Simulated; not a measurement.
# TmSi2Ru2, PBE: a self-consistent calculation at fixed positions

Program: an electronic-structure code (development build), plane waves with its own PAW datasets. The cell matches entry 1538177 of the Crystallography Open Database, at 0.973 times its volume per atom.

## Input

Lengths are in Å, energies in eV and positions fractional. Keys for the starting density, mixing and convergence are left out.

```yaml
crystal:
  lattice:
    - [0.0, 4.105315, 0.0]
    - [4.105315, 0.0, 0.0]
    - [2.052658, 2.052658, -4.691874]
  atoms:
    - { symbol: Tm, position: [0.0, 0.0, 0.0] }
    - { symbol: Si, position: [0.375, 0.375, 0.25] }
    - { symbol: Si, position: [0.625, 0.625, 0.75] }
    - { symbol: Ru, position: [0.75, 0.25, 0.5] }
    - { symbol: Ru, position: [0.25, 0.75, 0.5] }
kpoints:
  mp_grid: { grid: [5, 5, 4], shift: [0.0, 0.0, 0.5] }
magnetization:
  spin_polarized: false
scf:
  occupations: { method: fermi_dirac }
  lower_state_search: "off"
hamiltonian:
  pseudopotentials: { kind: paw }
  xc: pbe
basis:
  ecutwfc: 420
```

## Result

- Free energy: -25944.2427 eV per cell, -5188.8485 eV per atom (its zero depends on the PAW datasets)
- Energy extrapolated to zero smearing: -25944.0154 eV per cell
- Valence electrons: 63
- k-points at the start of the run: 30
- Spin: not polarised

Electrons near each atom are the smooth valence density's integral over a sphere (radii in Å: Tm 1.40, Si 1.40, Ru 1.40). The spheres may overlap, only waves up to 11 Å⁻¹ are summed, and the values aren't ionic charges.

| Atom | Electrons |
|---|---|
| Tm 1 | 20.89 |
| Si 2 | 4.16 |
| Si 3 | 4.16 |
| Ru 4 | 15.56 |
| Ru 5 | 15.56 |

Long-wave Fourier components of the smooth valence density, as its integral over the cell times exp(-iG·r), in electrons:

| h k l | d, Å | Re | Im |
|---|---|---|---|
| 0 0 1 | 4.692 | -6.67 | 0.00 |
| 0 1 0 | 3.761 | 15.1 | 0.00 |
| 0 1 1 | 3.761 | 15.1 | 0.00 |
| 1 0 0 | 3.761 | 15.1 | 0.00 |
| 1 0 1 | 3.761 | 15.1 | 0.00 |
| 1 1 1 | 2.903 | -1.32 | 0.00 |
| 1 -1 0 | 2.903 | -1.32 | 0.00 |
| 0 1 -1 | 2.488 | 14.7 | 0.00 |
| 1 0 2 | 2.488 | 14.7 | 0.00 |
| 1 0 -1 | 2.488 | 14.7 | 0.00 |
| 0 1 2 | 2.488 | 14.7 | 0.00 |
| 1 -1 1 | 2.469 | 29.5 | 0.00 |
| 1 1 0 | 2.469 | 29.5 | 0.00 |
| 1 1 2 | 2.469 | 29.5 | 0.00 |

This state isn't known to be the ground state.
